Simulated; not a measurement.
# Cs2Tm2Zn2Te6, a composed functional +U: a self-consistent calculation at fixed positions

Program: an electronic-structure code (development build), plane waves with its own PAW datasets. The cell is strained, with displaced atoms. It was generated, and needn't be a real material.

## Input

Lengths are in Å, energies in eV and positions fractional. Keys for the starting density, mixing and convergence are left out.

```yaml
crystal:
  lattice:
    - [4.288988, 0.015778, 0.056664]
    - [2.114165, -8.351842, -0.007018]
    - [-0.150105, -0.048716, -11.541967]
  atoms:
    - { symbol: Cs, position: [0.708881, 0.499861, 0.7554] }
    - { symbol: Cs, position: [0.148547, 0.516679, 0.254034] }
    - { symbol: Tm, position: [0.058992, 0.994676, 0.99372] }
    - { symbol: Tm, position: [0.989877, 0.993407, 0.507902] }
    - { symbol: Zn, position: [0.491949, 0.114549, 0.738504] }
    - { symbol: Zn, position: [0.565162, 0.910696, 0.26096] }
    - { symbol: Te, position: [0.370203, 0.225932, 0.927741] }
    - { symbol: Te, position: [0.701141, 0.739171, 0.444823] }
    - { symbol: Te, position: [0.607948, 0.796256, 0.06393] }
    - { symbol: Te, position: [0.285636, 0.251607, 0.538987] }
    - { symbol: Te, position: [0.040115, 0.906613, 0.724013] }
    - { symbol: Te, position: [0.867764, 0.11038, 0.238312] }
kpoints:
  mp_grid: { grid: [4, 2, 2], shift: [0.5, 0.5, 0.0] }
magnetization:
  spin_polarized: false
scf:
  occupations: { method: fermi_dirac, width: 0.116 }
hamiltonian:
  pseudopotentials: { kind: paw }
  xc: { exchange: { pbe: 0.57, slater: 0.43 }, correlation: lyp }
  hubbard:
    projectors: all-electron-ortho-atomic
    sites: [{ species: Zn, l: d, u_eff: 5.71 }]
basis:
  ecutwfc: 420
```

## Result

- Free energy: -84536.1098 eV per cell, -7044.6758 eV per atom (its zero depends on the PAW datasets)
- Energy extrapolated to zero smearing: -84535.5831 eV per cell
- Valence electrons: 184
- k-points at the start of the run: 8
- Spin: not polarised

Electrons near each atom are the smooth valence density's integral over a sphere (radii in Å: Cs 1.40, Tm 1.40, Zn 1.40, Te 1.40). The spheres may overlap, only waves up to 11 Å⁻¹ are summed, and the values aren't ionic charges.

| Atom | Electrons |
|---|---|
| Cs 1 | 6.66 |
| Cs 2 | 6.69 |
| Tm 3 | 21.01 |
| Tm 4 | 21.01 |
| Zn 5 | 11.43 |
| Zn 6 | 11.50 |
| Te 7 | 14.30 |
| Te 8 | 14.24 |
| Te 9 | 14.36 |
| Te 10 | 14.21 |
| Te 11 | 14.33 |
| Te 12 | 14.24 |

Eigenvalues of the Hubbard occupation matrices (for one spin):

- Zn 5 3d: 1.00 1.00 1.00 1.00 1.00
- Zn 6 3d: 1.00 1.00 1.00 1.00 1.00

Long-wave Fourier components of the smooth valence density, as its integral over the cell times exp(-iG·r), in electrons:

| h k l | d, Å | Re | Im |
|---|---|---|---|
| 0 0 1 | 11.539 | -4.36 | 1.02 |
| 0 1 0 | 8.359 | 75.1 | -0.81 |
| 0 1 1 | 6.796 | 21.1 | -0.44 |
| 0 1 -1 | 6.743 | -12.4 | -2.86 |
| 0 0 2 | 5.769 | 20.5 | -2.87 |
| 0 1 2 | 4.767 | 20.3 | -4.63 |
| 0 1 -2 | 4.730 | 12.3 | 10.2 |
| 0 2 0 | 4.180 | 13.4 | 1.78 |
| 1 0 0 | 4.160 | 14.3 | 3.04 |
| 1 1 0 | 4.146 | -2.14 | 3.86 |
| 1 0 -1 | 3.949 | -31.6 | -7.64 |
| 0 2 1 | 3.940 | 0.78 | 2.39 |
| 1 1 -1 | 3.931 | 11.6 | -14.5 |
| 0 2 -1 | 3.919 | 3.77 | 0.12 |

This state isn't known to be the ground state.
